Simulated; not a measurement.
# MnF3K, a composed functional: a self-consistent calculation at fixed positions

Program: an electronic-structure code (development build), plane waves with its own PAW datasets. The cell is strained, with displaced atoms. It was generated, and needn't be a real material.

## Input

Lengths are in Å, energies in eV and positions fractional. Keys for the starting density, mixing and convergence are left out.

```yaml
crystal:
  lattice:
    - [4.193366, -0.002362, 0.012564]
    - [-0.002362, 4.202871, -0.000786]
    - [0.012564, -0.000786, 4.187407]
  atoms:
    - { symbol: Mn, position: [0.502709, 0.512475, 0.479894], spin: 4.5 }
    - { symbol: F, position: [0.01849, 0.49915, 0.504765], spin: 0.0 }
    - { symbol: F, position: [0.525607, 0.021623, 0.480849], spin: 0.0 }
    - { symbol: F, position: [0.441804, 0.54621, 0.009746], spin: 0.0 }
    - { symbol: K, position: [0.021488, 0.011986, 0.99358], spin: 0.0 }
kpoints:
  mp_grid: { grid: [3, 3, 3], shift: [0, 0, 0] }
magnetization:
  spin_polarized: true
scf:
  occupations: { method: fermi_dirac }
hamiltonian:
  pseudopotentials: { kind: paw }
  xc: { preset: r2scan0, exx: 0.189 }
basis:
  ecutwfc: 500
```

## Result

The hybrid ran on the mesh above. Its free energy and density were then corrected to a 4×4×4 mesh, by adding the change that an r2SCAN run showed between the two meshes.

- Free energy: -7880.3265 eV per cell, -1576.0653 eV per atom (its zero depends on the PAW datasets)
- Valence electrons: 45
- k-points at the start of the run: 14
- Spin: collinear
- Total spin moment of the cell: about 5.0 μB

Electrons near each atom are the smooth valence density's integral over a sphere (radii in Å: Mn 1.40, F 0.96, K 1.40). The spheres may overlap, only waves up to 11 Å⁻¹ are summed, and the values aren't ionic charges. The spin moments are the program's own, from other spheres that don't overlap.

| Atom | Electrons | Spin moment, μB |
|---|---|---|
| Mn 1 | 14.21 | 4.16 |
| F 2 | 6.78 | 0.06 |
| F 3 | 6.77 | 0.06 |
| F 4 | 6.78 | 0.06 |
| K 5 | 7.81 | 0.00 |

Long-wave Fourier components of the smooth valence density, as its integral over the cell times exp(-iG·r), in electrons:

| h k l | d, Å | Re | Im |
|---|---|---|---|
| 0 1 0 | 4.203 | -11.7 | 1.38 |
| 1 0 0 | 4.193 | -11.5 | -2.66 |
| 0 0 1 | 4.187 | -11.8 | -2.21 |
| 1 0 1 | 2.972 | 9.96 | -0.43 |
| 1 -1 0 | 2.970 | 8.60 | 4.53 |
| 0 1 -1 | 2.967 | 9.80 | 0.20 |
| 1 1 0 | 2.967 | 9.83 | 0.63 |
| 0 1 1 | 2.966 | 10.0 | 2.18 |
| 1 0 -1 | 2.954 | 9.81 | -5.70 |
| 1 -1 1 | 2.428 | 8.73 | 0.68 |
| 1 1 1 | 2.425 | 9.29 | -2.42 |
| 1 -1 -1 | 2.417 | 8.17 | 2.23 |
| 1 1 -1 | 2.416 | 9.05 | -0.69 |
| 0 2 0 | 2.101 | 23.0 | -5.16 |

This state isn't known to be the ground state.
